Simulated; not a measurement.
# Li3Pd7As4, r2SCAN: a self-consistent calculation at fixed positions

Program: an electronic-structure code (development build), plane waves with its own PAW datasets. The cell is a known structure type with other elements put in, at an estimated volume. It was generated, and needn't be a real material.

## Input

Lengths are in Å, energies in eV and positions fractional. Keys for the starting density, mixing and convergence are left out.

```yaml
crystal:
  lattice:
    - [0.0, 3.808241, 0.0]
    - [7.307937, -1.90412, 0.0]
    - [-2.071839, 1.90412, -7.244028]
  atoms:
    - { symbol: Li, position: [0.68046, 0.67724, 0.31632] }
    - { symbol: Li, position: [0.31954, 0.32276, 0.68368] }
    - { symbol: Li, position: [0.0, 0.0, 0.0] }
    - { symbol: Pd, position: [0.50957, 0.28296, 0.26382] }
    - { symbol: Pd, position: [0.49043, 0.71704, 0.73618] }
    - { symbol: Pd, position: [0.30562, 0.9714, 0.36016] }
    - { symbol: Pd, position: [0.69438, 0.0286, 0.63984] }
    - { symbol: Pd, position: [0.1664, 0.42037, 0.08757] }
    - { symbol: Pd, position: [0.8336, 0.57963, 0.91243] }
    - { symbol: Pd, position: [0.0, 0.5, 0.5] }
    - { symbol: As, position: [0.34016, 0.74452, 0.0642] }
    - { symbol: As, position: [0.65984, 0.25548, 0.9358] }
    - { symbol: As, position: [0.10537, 0.81874, 0.608] }
    - { symbol: As, position: [0.89463, 0.18126, 0.392] }
kpoints:
  mp_grid: { grid: [5, 3, 3], shift: [0.0, 0.0, 0.5] }
magnetization:
  spin_polarized: false
scf:
  occupations: { method: methfessel_paxton, width: 0.0303 }
  lower_state_search: "off"
hamiltonian:
  pseudopotentials: { kind: paw }
  xc: r2scan
basis:
  ecutwfc: 500
```

## Result

- Free energy: -68978.8863 eV per cell, -4927.0633 eV per atom (its zero depends on the PAW datasets)
- Energy extrapolated to zero smearing: -68978.8861 eV per cell
- Valence electrons: 195
- k-points at the start of the run: 23
- Spin: not polarised

Electrons near each atom are the smooth valence density's integral over a sphere (radii in Å: Li 1.40, Pd 1.40, As 1.40). The spheres may overlap, only waves up to 11 Å⁻¹ are summed, and the values aren't ionic charges.

| Atom | Electrons |
|---|---|
| Li 1 | 2.80 |
| Li 2 | 2.80 |
| Li 3 | 2.66 |
| Pd 4 | 17.80 |
| Pd 5 | 17.80 |
| Pd 6 | 17.76 |
| Pd 7 | 17.76 |
| Pd 8 | 17.70 |
| Pd 9 | 17.70 |
| Pd 10 | 17.74 |
| As 11 | 14.62 |
| As 12 | 14.62 |
| As 13 | 14.93 |
| As 14 | 14.93 |

Long-wave Fourier components of the smooth valence density, as its integral over the cell times exp(-iG·r), in electrons:

| h k l | d, Å | Re | Im |
|---|---|---|---|
| 0 0 1 | 7.244 | -8.01 | 0.00 |
| 0 1 0 | 7.026 | -8.98 | 0.00 |
| 0 1 -1 | 5.923 | 1.90 | 0.00 |
| 0 1 1 | 4.467 | -63.2 | 0.00 |
| 0 1 -2 | 3.655 | -40.6 | 0.00 |
| 1 -1 1 | 3.626 | -3.08 | 0.00 |
| 1 0 0 | 3.626 | -3.08 | 0.00 |
| 0 0 2 | 3.622 | 13.7 | 0.00 |
| 0 2 -1 | 3.570 | -35.9 | 0.00 |
| 0 2 0 | 3.513 | -9.14 | 0.00 |
| 1 0 1 | 3.503 | -40.1 | 0.00 |
| 1 -1 0 | 3.503 | -40.1 | 0.00 |
| 1 0 -1 | 3.032 | 7.57 | 0.00 |
| 1 -1 2 | 3.032 | 7.57 | 0.00 |

This state isn't known to be the ground state.
